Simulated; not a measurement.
# Ag2Cd4Ga2Se8, PBE: a self-consistent calculation at fixed positions

Program: an electronic-structure code (development build), plane waves with its own PAW datasets. The cell is a known structure type with other elements put in, then strained and with its atoms displaced. It was generated, and needn't be a real material.

## Input

Lengths are in Å, energies in eV and positions fractional. Keys for the starting density, mixing and convergence are left out.

```yaml
crystal:
  lattice:
    - [8.233455, -0.052656, -0.031495]
    - [-0.044892, 6.927141, 0.013255]
    - [-0.025544, 0.01261, 6.722719]
  atoms:
    - { symbol: Ag, position: [0.034851, 0.305517, 0.471817] }
    - { symbol: Ag, position: [0.504922, 0.676146, 0.024781] }
    - { symbol: Cd, position: [0.226056, 0.796633, 0.513916] }
    - { symbol: Cd, position: [0.250403, 0.202206, 0.015749] }
    - { symbol: Cd, position: [0.736261, 0.80324, 0.535383] }
    - { symbol: Cd, position: [0.733279, 0.173389, 0.986411] }
    - { symbol: Ga, position: [0.522288, 0.332241, 0.518126] }
    - { symbol: Ga, position: [0.99005, 0.683045, 0.977976] }
    - { symbol: Se, position: [0.254895, 0.217892, 0.380219] }
    - { symbol: Se, position: [0.221612, 0.825999, 0.888857] }
    - { symbol: Se, position: [0.711926, 0.198442, 0.38468] }
    - { symbol: Se, position: [0.750811, 0.844331, 0.875216] }
    - { symbol: Se, position: [0.992297, 0.687439, 0.360475] }
    - { symbol: Se, position: [0.48764, 0.309213, 0.852893] }
    - { symbol: Se, position: [0.483555, 0.646561, 0.414426] }
    - { symbol: Se, position: [0.025714, 0.345271, 0.89926] }
kpoints:
  mp_grid: { grid: [3, 3, 3], shift: [0.5, 0.0, 0.5] }
magnetization:
  spin_polarized: false
scf:
  occupations: { method: fermi_dirac }
  lower_state_search: "off"
hamiltonian:
  pseudopotentials: { kind: paw }
  xc: pbe
basis:
  ecutwfc: 420
```

## Result

- Free energy: -99519.0488 eV per cell, -6219.9406 eV per atom (its zero depends on the PAW datasets)
- Energy extrapolated to zero smearing: -99519.0487 eV per cell
- Valence electrons: 272
- k-points at the start of the run: 14
- Spin: not polarised

Electrons near each atom are the smooth valence density's integral over a sphere (radii in Å: Ag 1.40, Cd 1.40, Ga 1.40, Se 1.40). The spheres may overlap, only waves up to 11 Å⁻¹ are summed, and the values aren't ionic charges.

| Atom | Electrons |
|---|---|
| Ag 1 | 18.49 |
| Ag 2 | 18.03 |
| Cd 3 | 18.99 |
| Cd 4 | 19.16 |
| Cd 5 | 18.98 |
| Cd 6 | 18.91 |
| Ga 7 | 12.76 |
| Ga 8 | 12.26 |
| Se 9 | 15.79 |
| Se 10 | 15.24 |
| Se 11 | 15.35 |
| Se 12 | 15.41 |
| Se 13 | 15.26 |
| Se 14 | 15.40 |
| Se 15 | 15.30 |
| Se 16 | 15.30 |

Long-wave Fourier components of the smooth valence density, as its integral over the cell times exp(-iG·r), in electrons:

| h k l | d, Å | Re | Im |
|---|---|---|---|
| 1 0 0 | 8.233 | -2.50 | -5.52 |
| 0 1 0 | 6.927 | -4.90 | -2.90 |
| 0 0 1 | 6.723 | -1.09 | 4.11 |
| 1 -1 0 | 5.334 | 9.41 | 6.74 |
| 1 1 0 | 5.267 | -4.19 | 10.7 |
| 1 0 -1 | 5.227 | 3.45 | 3.71 |
| 1 0 1 | 5.188 | -8.22 | -1.64 |
| 0 1 1 | 4.833 | 0.46 | -4.34 |
| 0 1 -1 | 4.815 | 15.2 | -18.4 |
| 1 -1 -1 | 4.194 | -4.34 | 0.63 |
| 1 -1 1 | 4.163 | 0.98 | 1.54 |
| 1 1 -1 | 4.150 | 2.95 | 1.11 |
| 1 1 1 | 4.142 | -13.6 | 2.12 |
| 2 0 0 | 4.116 | -12.0 | -27.3 |

This state isn't known to be the ground state.
